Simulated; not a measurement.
# H2HfVPbO3, PBE: a self-consistent calculation at fixed positions

Program: an electronic-structure code (development build), plane waves with its own PAW datasets. The cell is a stack of two films. It was generated, and needn't be a real material.

## Input

Lengths are in Å, energies in eV and positions fractional. Keys for the starting density, mixing and convergence are left out.

```yaml
crystal:
  lattice:
    - [3.645831, 0.024269, -0.003715]
    - [-0.721078, 3.435425, 0.0038]
    - [-0.008998, 0.007733, 8.822819]
  atoms:
    - { symbol: H, position: [0.231302, 0.683977, 0.061709] }
    - { symbol: H, position: [0.541303, 0.409688, 0.189911] }
    - { symbol: Hf, position: [0.882258, 0.062839, 0.124517] }
    - { symbol: V, position: [0.259645, 0.940303, 0.842312] }
    - { symbol: Pb, position: [0.773021, 0.415473, 0.554649] }
    - { symbol: O, position: [0.773548, 0.92121, 0.771697] }
    - { symbol: O, position: [0.255072, 0.43546, 0.762169] }
    - { symbol: O, position: [0.251594, 0.919579, 0.412373] }
kpoints:
  mp_grid: { grid: [5, 5, 2], shift: [0.5, 0.5, 0.5] }
magnetization:
  spin_polarized: false
scf:
  occupations: { method: fermi_dirac, width: 0.0132 }
hamiltonian:
  pseudopotentials: { kind: paw }
  xc: pbe
basis:
  ecutwfc: 420
```

## Result

- Free energy: -32271.7499 eV per cell, -4033.9687 eV per atom (its zero depends on the PAW datasets)
- Energy extrapolated to zero smearing: -32271.7486 eV per cell
- Valence electrons: 73
- k-points at the start of the run: 25
- Spin: not polarised

Electrons near each atom are the smooth valence density's integral over a sphere (radii in Å: H 0.66, Hf 1.40, V 1.40, Pb 1.40, O 0.95). The spheres may overlap, only waves up to 11 Å⁻¹ are summed, and the values aren't ionic charges.

| Atom | Electrons |
|---|---|
| H 1 | 0.63 |
| H 2 | 0.64 |
| Hf 3 | 23.63 |
| V 4 | 12.99 |
| Pb 5 | 11.80 |
| O 6 | 5.67 |
| O 7 | 5.71 |
| O 8 | 5.40 |

Long-wave Fourier components of the smooth valence density, as its integral over the cell times exp(-iG·r), in electrons:

| h k l | d, Å | Re | Im |
|---|---|---|---|
| 0 0 1 | 8.823 | 9.46 | 4.45 |
| 0 0 2 | 4.411 | -3.94 | -12.1 |
| 1 0 0 | 3.573 | 14.6 | 6.70 |
| 0 1 0 | 3.440 | 21.4 | -5.19 |
| 1 0 -1 | 3.314 | -2.54 | 8.37 |
| 1 0 1 | 3.310 | 18.9 | -8.26 |
| 0 1 1 | 3.207 | 13.5 | -9.70 |
| 0 1 -1 | 3.203 | 24.3 | 8.25 |
| 0 0 3 | 2.941 | -26.4 | -17.8 |
| 1 0 -2 | 2.779 | -24.4 | 18.6 |
| 1 0 2 | 2.774 | 26.7 | -6.72 |
| 1 -1 0 | 2.769 | 1.47 | 5.46 |
| 0 1 2 | 2.715 | -17.8 | -3.01 |
| 0 1 -2 | 2.710 | 7.92 | -1.99 |

This state isn't known to be the ground state.
